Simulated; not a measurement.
# BiS, PBEsol: a self-consistent calculation at fixed positions

Program: an electronic-structure code (development build), plane waves with its own PAW datasets. The cell is a known structure type with other elements put in, then strained and with its atoms displaced. It was generated, and needn't be a real material.

## Input

Lengths are in Å, energies in eV and positions fractional. Keys for the starting density, mixing and convergence are left out.

```yaml
crystal:
  lattice:
    - [0.021491, 3.01636, 2.958069]
    - [2.968059, 0.071853, 2.907707]
    - [2.967171, 2.96511, 0.072741]
  atoms:
    - { symbol: Bi, position: [0.96846, 0.982517, 0.063182] }
    - { symbol: S, position: [0.512503, 0.55789, 0.519053] }
kpoints:
  mp_grid: { grid: [5, 5, 5], shift: [0.0, 0.0, 0.5] }
magnetization:
  spin_polarized: false
scf:
  occupations: { method: fermi_dirac }
  lower_state_search: "off"
hamiltonian:
  pseudopotentials: { kind: paw }
  xc: pbesol
basis:
  ecutwfc: 420
```

## Result

- Free energy: -13127.0041 eV per cell, -6563.5020 eV per atom (its zero depends on the PAW datasets)
- Energy extrapolated to zero smearing: -13126.9847 eV per cell
- Valence electrons: 21
- k-points at the start of the run: 63
- Spin: not polarised

Electrons near each atom are the smooth valence density's integral over a sphere (radii in Å: Bi 1.40, S 1.32). The spheres may overlap, only waves up to 11 Å⁻¹ are summed, and the values aren't ionic charges.

| Atom | Electrons |
|---|---|
| Bi 1 | 12.73 |
| S 2 | 5.23 |

Long-wave Fourier components of the smooth valence density, as its integral over the cell times exp(-iG·r), in electrons:

| h k l | d, Å | Re | Im |
|---|---|---|---|
| 1 1 1 | 3.454 | 6.23 | 0.90 |
| 1 0 0 | 3.421 | 5.58 | 1.99 |
| 0 1 0 | 3.342 | 5.79 | 2.04 |
| 0 0 1 | 3.341 | 5.02 | -3.00 |
| 0 1 1 | 2.957 | 9.62 | -3.37 |
| 1 0 1 | 2.953 | 10.0 | -2.02 |
| 1 1 0 | 2.894 | 9.45 | 1.19 |
| 2 1 1 | 2.112 | 5.63 | -0.09 |
| 1 1 2 | 2.096 | 4.99 | -2.86 |
| 1 -1 0 | 2.082 | 5.62 | 0.69 |
| 1 2 1 | 2.076 | 5.25 | -0.66 |
| 1 0 -1 | 2.061 | 4.77 | 2.63 |
| 0 1 -1 | 2.025 | 4.73 | 1.97 |
| 2 1 2 | 1.803 | 3.15 | -0.69 |

This state isn't known to be the ground state.
